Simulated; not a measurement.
# Ge2Yb3AlAg3, r2SCAN: a self-consistent calculation at fixed positions

Program: an electronic-structure code (development build), plane waves with its own PAW datasets. The cell is a crystal's, with a point defect. It was generated, and needn't be a real material.

## Input

Lengths are in Å, energies in eV and positions fractional. Keys for the starting density, mixing and convergence are left out.

```yaml
crystal:
  lattice:
    - [7.01783, -0.030063, -0.026577]
    - [-3.53495, 5.904515, 0.045386]
    - [-0.015597, 0.02175, 4.089502]
  atoms:
    - { symbol: Ge, position: [0.000322, 0.01409, 0.005383] }
    - { symbol: Yb, position: [0.575386, 0.013644, 0.99162] }
    - { symbol: Yb, position: [0.427208, 0.403601, 0.965588] }
    - { symbol: Yb, position: [0.043377, 0.615026, 0.983838] }
    - { symbol: Al, position: [0.331057, 0.695852, 0.513717] }
    - { symbol: Ge, position: [0.669932, 0.345532, 0.455743] }
    - { symbol: Ag, position: [0.246156, 0.012309, 0.538326] }
    - { symbol: Ag, position: [0.762845, 0.796093, 0.517032] }
    - { symbol: Ag, position: [0.979036, 0.240113, 0.503935] }
kpoints:
  mp_grid: { grid: [3, 3, 5], shift: [0.0, 0.0, 0.0] }
magnetization:
  spin_polarized: false
scf:
  occupations: { method: fermi_dirac }
  lower_state_search: standard
hamiltonian:
  pseudopotentials: { kind: paw }
  xc: r2scan
basis:
  ecutwfc: 500
```

## Result

- Free energy: -73377.9729 eV per cell, -8153.1081 eV per atom (its zero depends on the PAW datasets)
- Energy extrapolated to zero smearing: -73377.7783 eV per cell
- Valence electrons: 160
- k-points at the start of the run: 23
- Spin: not polarised

Electrons near each atom are the smooth valence density's integral over a sphere (radii in Å: Ge 1.40, Yb 1.40, Al 1.40, Ag 1.40). The spheres may overlap, only waves up to 11 Å⁻¹ are summed, and the values aren't ionic charges.

| Atom | Electrons |
|---|---|
| Ge 1 | 13.26 |
| Yb 2 | 22.18 |
| Yb 3 | 22.12 |
| Yb 4 | 22.17 |
| Al 5 | 2.36 |
| Ge 6 | 13.22 |
| Ag 7 | 18.39 |
| Ag 8 | 18.33 |
| Ag 9 | 18.36 |

Long-wave Fourier components of the smooth valence density, as its integral over the cell times exp(-iG·r), in electrons:

| h k l | d, Å | Re | Im |
|---|---|---|---|
| 1 -1 0 | 6.052 | 4.67 | -9.41 |
| 1 0 0 | 6.006 | 6.43 | 5.94 |
| 0 1 0 | 5.889 | 15.2 | -11.4 |
| 0 0 1 | 4.089 | 11.2 | 9.30 |
| 2 -1 0 | 3.509 | -19.3 | 5.16 |
| 1 -2 0 | 3.439 | -6.12 | 11.5 |
| 1 1 0 | 3.414 | -5.19 | 15.2 |
| 1 -1 -1 | 3.407 | -14.4 | -1.44 |
| 1 0 -1 | 3.382 | -19.7 | -13.5 |
| 1 0 1 | 3.379 | -7.48 | -15.4 |
| 0 1 1 | 3.376 | -13.7 | 9.90 |
| 1 -1 1 | 3.369 | -12.3 | 6.34 |
| 0 1 -1 | 3.342 | -9.13 | 7.06 |
| 2 -2 0 | 3.026 | 28.0 | 6.39 |

This state isn't known to be the ground state.
